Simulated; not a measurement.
# Ti2O6Eu2, PBE: a self-consistent calculation at fixed positions

Program: an electronic-structure code (development build), plane waves with its own PAW datasets. The cell matches entry 2310755 of the Crystallography Open Database, at 1.034 times its volume per atom.

## Input

Lengths are in Å, energies in eV and positions fractional. Keys for the starting density, mixing and convergence are left out.

```yaml
crystal:
  lattice:
    - [7.89617056, 0.0, 0.0]
    - [0.0, 3.94808528, 0.0]
    - [0.0, 0.0, 3.94808528]
  atoms:
    - { symbol: Ti, position: [0.25, 0.5, 0.5] }
    - { symbol: Ti, position: [0.75, 0.5, 0.5] }
    - { symbol: O, position: [0.25, 0.5, 0.0] }
    - { symbol: O, position: [0.75, 0.5, 0.0] }
    - { symbol: O, position: [0.0, 0.5, 0.5] }
    - { symbol: O, position: [0.5, 0.5, 0.5] }
    - { symbol: O, position: [0.25, 0.0, 0.5] }
    - { symbol: O, position: [0.75, 0.0, 0.5] }
    - { symbol: Eu, position: [0.0, 0.0, 0.0] }
    - { symbol: Eu, position: [0.5, 0.0, 0.0] }
kpoints:
  mp_grid: { grid: [3, 5, 5], shift: [0.5, 0.5, 0.5] }
magnetization:
  spin_polarized: true
scf:
  occupations: { method: fermi_dirac }
hamiltonian:
  pseudopotentials: { kind: paw }
  xc: pbe
basis:
  ecutwfc: 420
```

## Result

- Free energy: -25953.5601 eV per cell, -2595.3560 eV per atom (its zero depends on the PAW datasets)
- Energy extrapolated to zero smearing: -25953.4470 eV per cell
- Valence electrons: 94
- k-points at the start of the run: 12
- Spin: collinear
- Total spin moment of the cell: about 13.7 μB

Electrons near each atom are the smooth valence density's integral over a sphere (radii in Å: Ti 1.40, O 0.95, Eu 1.40). The spheres may overlap, only waves up to 11 Å⁻¹ are summed, and the values aren't ionic charges. The spin moments are the program's own, from other spheres that don't overlap.

| Atom | Electrons | Spin moment, μB |
|---|---|---|
| Ti 1 | 11.94 | 0.06 |
| Ti 2 | 11.94 | 0.06 |
| O 3 | 5.72 | -0.02 |
| O 4 | 5.72 | -0.02 |
| O 5 | 5.72 | -0.02 |
| O 6 | 5.72 | -0.02 |
| O 7 | 5.72 | -0.02 |
| O 8 | 5.72 | -0.02 |
| Eu 9 | 14.71 | 6.63 |
| Eu 10 | 14.71 | 6.63 |

Long-wave Fourier components of the smooth valence density, as its integral over the cell times exp(-iG·r), in electrons:

| h k l | d, Å | Re | Im |
|---|---|---|---|
| 0 0 1 | 3.948 | -3.83 | 0.00 |
| 0 1 0 | 3.948 | -3.83 | 0.00 |
| 2 0 0 | 3.948 | -3.83 | 0.00 |
| 0 1 1 | 2.792 | 23.2 | 0.00 |
| 0 1 -1 | 2.792 | 23.2 | 0.00 |
| 2 0 1 | 2.792 | 23.2 | 0.00 |
| 2 0 -1 | 2.792 | 23.2 | 0.00 |
| 2 1 0 | 2.792 | 23.2 | 0.00 |
| 2 -1 0 | 2.792 | 23.2 | 0.00 |
| 2 1 1 | 2.279 | 24.9 | 0.00 |
| 2 1 -1 | 2.279 | 24.9 | 0.00 |
| 2 -1 1 | 2.279 | 24.9 | 0.00 |
| 2 -1 -1 | 2.279 | 24.9 | 0.00 |
| 0 0 2 | 1.974 | 39.0 | 0.00 |

This state isn't known to be the ground state.
